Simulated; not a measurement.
# Ta2Au2Te8, PBE: a self-consistent calculation at fixed positions

Program: an electronic-structure code (development build), plane waves with its own PAW datasets. The cell is a known structure type with other elements put in, then strained and with its atoms displaced. It was generated, and needn't be a real material.

## Input

Lengths are in Å, energies in eV and positions fractional. Keys for the starting density, mixing and convergence are left out.

```yaml
crystal:
  lattice:
    - [-2.994698, -0.153744, 8.255748]
    - [0.111769, 4.514783, -0.041451]
    - [-9.107951, -0.223389, -0.147084]
  atoms:
    - { symbol: Ta, position: [0.005319, 0.004295, 0.981524] }
    - { symbol: Ta, position: [0.498137, 0.97877, 0.489854] }
    - { symbol: Au, position: [0.247662, 0.529378, 0.253196] }
    - { symbol: Au, position: [0.765163, 0.474563, 0.750133] }
    - { symbol: Te, position: [0.988517, 0.040954, 0.706788] }
    - { symbol: Te, position: [0.502883, 0.044239, 0.777856] }
    - { symbol: Te, position: [0.99116, 0.952099, 0.304237] }
    - { symbol: Te, position: [0.485556, 0.970795, 0.216277] }
    - { symbol: Te, position: [0.228042, 0.339899, 0.962844] }
    - { symbol: Te, position: [0.24956, 0.350904, 0.567929] }
    - { symbol: Te, position: [0.75216, 0.63326, 0.023379] }
    - { symbol: Te, position: [0.760566, 0.596545, 0.410612] }
kpoints:
  mp_grid: { grid: [2, 4, 2], shift: [0.0, 0.0, 0.5] }
magnetization:
  spin_polarized: false
scf:
  occupations: { method: fermi_dirac }
  lower_state_search: "off"
hamiltonian:
  pseudopotentials: { kind: paw }
  xc: pbe
basis:
  ecutwfc: 420
```

## Result

- Free energy: -101997.4010 eV per cell, -8499.7834 eV per atom (its zero depends on the PAW datasets)
- Energy extrapolated to zero smearing: -101997.2465 eV per cell
- Valence electrons: 192
- k-points at the start of the run: 8
- Spin: not polarised

Electrons near each atom are the smooth valence density's integral over a sphere (radii in Å: Ta 1.40, Au 1.40, Te 1.40). The spheres may overlap, only waves up to 11 Å⁻¹ are summed, and the values aren't ionic charges.

| Atom | Electrons |
|---|---|
| Ta 1 | 11.31 |
| Ta 2 | 11.16 |
| Au 3 | 17.76 |
| Au 4 | 17.86 |
| Te 5 | 14.27 |
| Te 6 | 14.16 |
| Te 7 | 14.19 |
| Te 8 | 14.21 |
| Te 9 | 14.31 |
| Te 10 | 14.19 |
| Te 11 | 14.22 |
| Te 12 | 14.20 |

Long-wave Fourier components of the smooth valence density, as its integral over the cell times exp(-iG·r), in electrons:

| h k l | d, Å | Re | Im |
|---|---|---|---|
| 0 0 1 | 8.607 | -0.57 | 0.53 |
| 1 0 0 | 8.302 | 5.14 | 0.30 |
| 1 0 1 | 7.271 | -7.72 | 4.14 |
| 1 0 -1 | 5.191 | 24.6 | -2.51 |
| 0 1 0 | 4.510 | 4.03 | -3.41 |
| 1 0 2 | 4.458 | -8.07 | 1.91 |
| 2 0 1 | 4.330 | -3.83 | -3.81 |
| 0 0 2 | 4.303 | -18.5 | 8.11 |
| 2 0 0 | 4.151 | -11.1 | 5.23 |
| 0 1 -1 | 4.062 | -28.7 | -2.60 |
| 1 -1 0 | 3.996 | 25.5 | -3.21 |
| 1 1 0 | 3.931 | -31.9 | -4.80 |
| 0 1 1 | 3.931 | 25.3 | 2.50 |
| 1 -1 1 | 3.923 | 23.9 | 2.38 |

This state isn't known to be the ground state.
